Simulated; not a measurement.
# Ba2Ti2O6, PBE +U: a self-consistent calculation at fixed positions

Program: an electronic-structure code (development build), plane waves with its own PAW datasets. The cell matches entry 9014645 of the Crystallography Open Database, at 1.010 times its volume per atom.

## Input

Lengths are in Å, energies in eV and positions fractional. Keys for the starting density, mixing and convergence are left out.

```yaml
crystal:
  lattice:
    - [-7.99680497, 0.0, 0.0]
    - [0.0, -2.84608406, 2.85436077]
    - [0.0, 2.84608406, 2.85436077]
  atoms:
    - { symbol: Ba, position: [0.0, 0.0, 0.0] }
    - { symbol: Ba, position: [0.5, 0.0, 0.0] }
    - { symbol: Ti, position: [0.25, 0.5124, 0.5124] }
    - { symbol: Ti, position: [0.75, 0.5124, 0.5124] }
    - { symbol: O, position: [0.0, 0.4874, 0.4874] }
    - { symbol: O, position: [0.5, 0.4874, 0.4874] }
    - { symbol: O, position: [0.25, 0.99184, 0.50524] }
    - { symbol: O, position: [0.75, 0.99184, 0.50524] }
    - { symbol: O, position: [0.25, 0.50524, 0.99184] }
    - { symbol: O, position: [0.75, 0.50524, 0.99184] }
kpoints:
  mp_grid: { grid: [3, 5, 5], shift: [0.5, 0.0, 0.0] }
magnetization:
  spin_polarized: true
scf:
  occupations: { method: gaussian, width: 0.2983 }
hamiltonian:
  pseudopotentials: { kind: paw }
  xc: pbe
  hubbard:
    projectors: all-electron-ortho-atomic
    sites: [{ species: Ti, l: d, u_eff: 4.8 }]
basis:
  ecutwfc: 420
```

## Result

- Free energy: -20310.8524 eV per cell, -2031.0852 eV per atom (its zero depends on the PAW datasets)
- Energy extrapolated to zero smearing: -20310.8524 eV per cell
- Valence electrons: 80
- k-points at the start of the run: 18
- Spin: collinear, with every site's spin moment under 0.01 μB

Electrons near each atom are the smooth valence density's integral over a sphere (radii in Å: Ba 1.40, Ti 1.40, O 0.95). The spheres may overlap, only waves up to 11 Å⁻¹ are summed, and the values aren't ionic charges.

| Atom | Electrons |
|---|---|
| Ba 1 | 7.45 |
| Ba 2 | 7.45 |
| Ti 3 | 11.56 |
| Ti 4 | 11.56 |
| O 5 | 5.73 |
| O 6 | 5.73 |
| O 7 | 5.73 |
| O 8 | 5.73 |
| O 9 | 5.73 |
| O 10 | 5.73 |

Long-wave Fourier components of the smooth valence density, as its integral over the cell times exp(-iG·r), in electrons:

| h k l | d, Å | Re | Im |
|---|---|---|---|
| 0 0 1 | 4.031 | -16.8 | 1.42 |
| 0 1 0 | 4.031 | -16.8 | 1.42 |
| 2 0 0 | 3.998 | -16.9 | 0.00 |
| 0 1 1 | 2.854 | 10.8 | -1.11 |
| 0 1 -1 | 2.846 | 11.0 | 0.00 |
| 2 0 1 | 2.839 | 10.9 | -2.52 |
| 2 0 -1 | 2.839 | 10.9 | 2.52 |
| 2 1 0 | 2.839 | 10.9 | -2.52 |
| 2 -1 0 | 2.839 | 10.9 | 2.52 |
| 2 1 1 | 2.323 | 14.4 | 3.24 |
| 2 -1 -1 | 2.323 | 14.4 | -3.24 |
| 2 1 -1 | 2.319 | 14.3 | 0.00 |
| 2 -1 1 | 2.319 | 14.3 | 0.00 |
| 0 0 2 | 2.015 | 29.8 | -0.26 |

This state isn't known to be the ground state.
